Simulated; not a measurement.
# Al, r2SCAN: a self-consistent calculation at fixed positions

Program: an electronic-structure code (development build), plane waves with its own PAW datasets. The cell is a known structure type with other elements put in, at an estimated volume. It was generated, and needn't be a real material.

## Input

Lengths are in Å, energies in eV and positions fractional. Keys for the starting density, mixing and convergence are left out.

```yaml
crystal:
  lattice:
    - [-1.544585, 1.544585, 1.544585]
    - [1.544585, -1.544585, 1.544585]
    - [1.544585, 1.544585, -1.544585]
  atoms:
    - { symbol: Al, position: [0.0, 0.0, 0.0] }
kpoints:
  mp_grid: { grid: [8, 8, 8], shift: [0.0, 0.0, 0.0] }
magnetization:
  spin_polarized: false
scf:
  occupations: { method: fermi_dirac, width: 0.0494 }
  lower_state_search: "off"
hamiltonian:
  pseudopotentials: { kind: paw }
  xc: r2scan
basis:
  ecutwfc: 500
```

## Result

- Free energy: -540.2207 eV per cell, -540.2207 eV per atom (its zero depends on the PAW datasets)
- Energy extrapolated to zero smearing: -540.2177 eV per cell
- Valence electrons: 3
- k-points at the start of the run: 29
- Spin: not polarised

Electrons near each atom are the smooth valence density's integral over a sphere (radii in Å: Al 1.40). The spheres may overlap, only waves up to 11 Å⁻¹ are summed, and the values aren't ionic charges.

| Atom | Electrons |
|---|---|
| Al 1 | 2.33 |

Long-wave Fourier components of the smooth valence density, as its integral over the cell times exp(-iG·r), in electrons:

| h k l | d, Å | Re | Im |
|---|---|---|---|
| 0 0 1 | 2.184 | -0.09 | 0.00 |
| 0 1 0 | 2.184 | -0.09 | 0.00 |
| 0 1 -1 | 2.184 | -0.09 | 0.00 |
| 1 0 0 | 2.184 | -0.09 | 0.00 |
| 1 0 -1 | 2.184 | -0.09 | 0.00 |
| 1 -1 0 | 2.184 | -0.09 | 0.00 |
| 1 1 -1 | 1.545 | -0.12 | 0.00 |
| 1 -1 1 | 1.545 | -0.12 | 0.00 |
| 1 -1 -1 | 1.545 | -0.12 | 0.00 |
| 0 1 1 | 1.261 | -0.05 | 0.00 |
| 0 1 -2 | 1.261 | -0.05 | 0.00 |
| 1 0 1 | 1.261 | -0.05 | 0.00 |
| 1 0 -2 | 1.261 | -0.05 | 0.00 |
| 1 -2 0 | 1.261 | -0.05 | 0.00 |

This state isn't known to be the ground state.
